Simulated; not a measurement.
# Pd4As4Se4, PBE: a self-consistent calculation at fixed positions

Program: an electronic-structure code (development build), plane waves with its own PAW datasets. The cell is disordered. It was generated, and needn't be a real material.

## Input

Lengths are in Å, energies in eV and positions fractional. Keys for the starting density, mixing and convergence are left out.

```yaml
crystal:
  lattice:
    - [6.429106, 1.028753, 0.183984]
    - [-1.46522, 6.300465, 0.830188]
    - [1.430884, 0.13426, 5.868119]
  atoms:
    - { symbol: Pd, position: [0.486817, 0.184713, 0.945085] }
    - { symbol: Pd, position: [0.746736, 0.328501, 0.237798] }
    - { symbol: Pd, position: [0.930023, 0.08587, 0.865663] }
    - { symbol: Pd, position: [0.349926, 0.109948, 0.529598] }
    - { symbol: As, position: [0.569126, 0.825947, 0.732849] }
    - { symbol: As, position: [0.734791, 0.75501, 0.202362] }
    - { symbol: As, position: [0.934, 0.003039, 0.420712] }
    - { symbol: As, position: [0.172454, 0.370985, 0.249411] }
    - { symbol: Se, position: [0.800602, 0.510355, 0.623289] }
    - { symbol: Se, position: [0.226179, 0.731973, 0.408379] }
    - { symbol: Se, position: [0.161736, 0.774756, 0.993208] }
    - { symbol: Se, position: [0.263389, 0.463552, 0.747236] }
kpoints:
  mp_grid: { grid: [3, 3, 3], shift: [0.5, 0.5, 0.0] }
magnetization:
  spin_polarized: false
scf:
  occupations: { method: fermi_dirac }
  lower_state_search: "off"
hamiltonian:
  pseudopotentials: { kind: paw }
  xc: pbe
basis:
  ecutwfc: 420
```

## Result

- Free energy: -69189.1606 eV per cell, -5765.7634 eV per atom (its zero depends on the PAW datasets)
- Energy extrapolated to zero smearing: -69189.0407 eV per cell
- Valence electrons: 196
- k-points at the start of the run: 14
- Spin: not polarised

Electrons near each atom are the smooth valence density's integral over a sphere (radii in Å: Pd 1.40, As 1.40, Se 1.40). The spheres may overlap, only waves up to 11 Å⁻¹ are summed, and the values aren't ionic charges.

| Atom | Electrons |
|---|---|
| Pd 1 | 17.03 |
| Pd 2 | 17.07 |
| Pd 3 | 17.06 |
| Pd 4 | 17.09 |
| As 5 | 13.81 |
| As 6 | 13.73 |
| As 7 | 13.89 |
| As 8 | 13.80 |
| Se 9 | 14.77 |
| Se 10 | 14.93 |
| Se 11 | 14.93 |
| Se 12 | 14.87 |

Long-wave Fourier components of the smooth valence density, as its integral over the cell times exp(-iG·r), in electrons:

| h k l | d, Å | Re | Im |
|---|---|---|---|
| 0 1 0 | 6.465 | 8.11 | -6.21 |
| 1 0 0 | 6.253 | 6.80 | -5.89 |
| 0 0 1 | 5.788 | -6.05 | 2.36 |
| 1 0 1 | 4.978 | 5.51 | -11.1 |
| 1 -1 0 | 4.721 | -4.28 | -2.48 |
| 0 1 1 | 4.579 | 3.81 | 1.64 |
| 1 1 0 | 4.298 | 2.15 | 10.0 |
| 0 1 -1 | 4.088 | 3.84 | -11.8 |
| 1 1 1 | 3.989 | 10.2 | 10.5 |
| 1 -1 1 | 3.901 | -11.9 | 8.33 |
| 1 0 -1 | 3.767 | -10.6 | 20.0 |
| 1 -1 -1 | 3.457 | 4.64 | -0.28 |
| 0 2 0 | 3.233 | -13.9 | 2.02 |
| 2 0 1 | 3.131 | 2.84 | 6.44 |

This state isn't known to be the ground state.
